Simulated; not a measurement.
# BaAlHgH, r2SCAN: a self-consistent calculation at fixed positions

Program: an electronic-structure code (development build), plane waves with its own PAW datasets. The cell is a known structure type with other elements put in, then strained and with its atoms displaced. It was generated, and needn't be a real material.

## Input

Lengths are in Å, energies in eV and positions fractional. Keys for the starting density, mixing and convergence are left out.

```yaml
crystal:
  lattice:
    - [2.272263, 3.97124, -0.122019]
    - [-2.239713, 3.952447, -0.121151]
    - [-0.001043, -0.168546, 5.228382]
  atoms:
    - { symbol: Ba, position: [0.979955, 0.020844, 0.996734] }
    - { symbol: Al, position: [0.641408, 0.676591, 0.534048] }
    - { symbol: Hg, position: [0.317902, 0.324349, 0.457143] }
    - { symbol: H, position: [0.667775, 0.659617, 0.866763] }
kpoints:
  mp_grid: { grid: [5, 5, 4], shift: [0.0, 0.0, 0.0] }
magnetization:
  spin_polarized: false
scf:
  occupations: { method: gaussian, width: 0.0449 }
  lower_state_search: "off"
hamiltonian:
  pseudopotentials: { kind: paw }
  xc: r2scan
basis:
  ecutwfc: 500
```

## Result

- Free energy: -20350.1090 eV per cell, -5087.5273 eV per atom (its zero depends on the PAW datasets)
- Energy extrapolated to zero smearing: -20350.1072 eV per cell
- Valence electrons: 34
- k-points at the start of the run: 51
- Spin: not polarised

Electrons near each atom are the smooth valence density's integral over a sphere (radii in Å: Ba 1.40, Al 1.40, Hg 1.40, H 0.66). The spheres may overlap, only waves up to 11 Å⁻¹ are summed, and the values aren't ionic charges.

| Atom | Electrons |
|---|---|
| Ba 1 | 7.36 |
| Al 2 | 2.14 |
| Hg 3 | 18.75 |
| H 4 | 0.68 |

Long-wave Fourier components of the smooth valence density, as its integral over the cell times exp(-iG·r), in electrons:

| h k l | d, Å | Re | Im |
|---|---|---|---|
| 0 0 1 | 5.221 | -10.9 | -3.36 |
| 1 1 0 | 3.956 | -5.19 | 9.91 |
| 1 0 0 | 3.933 | -2.29 | -11.4 |
| 0 1 0 | 3.905 | -2.68 | -12.3 |
| 1 1 -1 | 3.253 | 8.54 | -11.9 |
| 1 0 -1 | 3.190 | 12.9 | 10.8 |
| 0 1 -1 | 3.175 | 13.0 | 9.40 |
| 1 0 1 | 3.095 | 5.06 | 12.9 |
| 0 1 1 | 3.082 | 5.42 | 11.7 |
| 1 1 1 | 3.062 | 14.4 | -7.68 |
| 0 0 2 | 2.610 | 12.1 | 6.41 |
| 2 1 0 | 2.285 | 11.3 | 2.52 |
| 1 2 0 | 2.269 | 11.2 | 1.74 |
| 1 -1 0 | 2.256 | 11.3 | 0.74 |

This state isn't known to be the ground state.
